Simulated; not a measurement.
# Sb2Zn2Na4, r2SCAN: a self-consistent calculation at fixed positions

Program: an electronic-structure code (development build), plane waves with its own PAW datasets. The cell is a known structure type with other elements put in, at an estimated volume. It was generated, and needn't be a real material.

## Input

Lengths are in Å, energies in eV and positions fractional. Keys for the starting density, mixing and convergence are left out.

```yaml
crystal:
  lattice:
    - [4.849822, 3.9147, 0.0]
    - [4.849822, -3.9147, 0.0]
    - [0.0, 0.0, -5.803831]
  atoms:
    - { symbol: Sb, position: [0.76858, 0.23142, 0.75] }
    - { symbol: Sb, position: [0.23142, 0.76858, 0.25] }
    - { symbol: Zn, position: [0.5, 0.5, 0.0] }
    - { symbol: Zn, position: [0.5, 0.5, 0.5] }
    - { symbol: Na, position: [0.31534, 0.03424, 0.75] }
    - { symbol: Na, position: [0.68466, 0.96576, 0.25] }
    - { symbol: Na, position: [0.03424, 0.31534, 0.25] }
    - { symbol: Na, position: [0.96576, 0.68466, 0.75] }
kpoints:
  mp_grid: { grid: [3, 3, 3], shift: [0.0, 0.0, 0.0] }
magnetization:
  spin_polarized: false
scf:
  occupations: { method: fermi_dirac }
  lower_state_search: "off"
hamiltonian:
  pseudopotentials: { kind: paw }
  xc: r2scan
basis:
  ecutwfc: 500
```

## Result

- Free energy: -25606.2831 eV per cell, -3200.7854 eV per atom (its zero depends on the PAW datasets)
- Energy extrapolated to zero smearing: -25606.2399 eV per cell
- Valence electrons: 90
- k-points at the start of the run: 8
- Spin: not polarised

Electrons near each atom are the smooth valence density's integral over a sphere (radii in Å: Sb 1.40, Zn 1.40, Na 1.40). The spheres may overlap, only waves up to 11 Å⁻¹ are summed, and the values aren't ionic charges.

| Atom | Electrons |
|---|---|
| Sb 1 | 13.21 |
| Sb 2 | 13.21 |
| Zn 3 | 11.18 |
| Zn 4 | 11.18 |
| Na 5 | 8.21 |
| Na 6 | 8.21 |
| Na 7 | 8.21 |
| Na 8 | 8.21 |

Long-wave Fourier components of the smooth valence density, as its integral over the cell times exp(-iG·r), in electrons:

| h k l | d, Å | Re | Im |
|---|---|---|---|
| 0 1 0 | 6.092 | -9.29 | 0.00 |
| 1 0 0 | 6.092 | -9.29 | 0.00 |
| 1 1 0 | 4.850 | 26.5 | 0.00 |
| 0 1 1 | 4.202 | 11.8 | 0.00 |
| 0 1 -1 | 4.202 | -11.8 | 0.00 |
| 1 0 1 | 4.202 | -11.8 | 0.00 |
| 1 0 -1 | 4.202 | 11.8 | 0.00 |
| 1 -1 0 | 3.915 | -7.61 | 0.00 |
| 1 -1 1 | 3.245 | 22.3 | 0.00 |
| 1 -1 -1 | 3.245 | -22.3 | 0.00 |
| 0 2 0 | 3.046 | 2.53 | 0.00 |
| 2 0 0 | 3.046 | 2.53 | 0.00 |
| 1 2 0 | 2.988 | -31.4 | 0.00 |
| 2 1 0 | 2.988 | -31.4 | 0.00 |

This state isn't known to be the ground state.
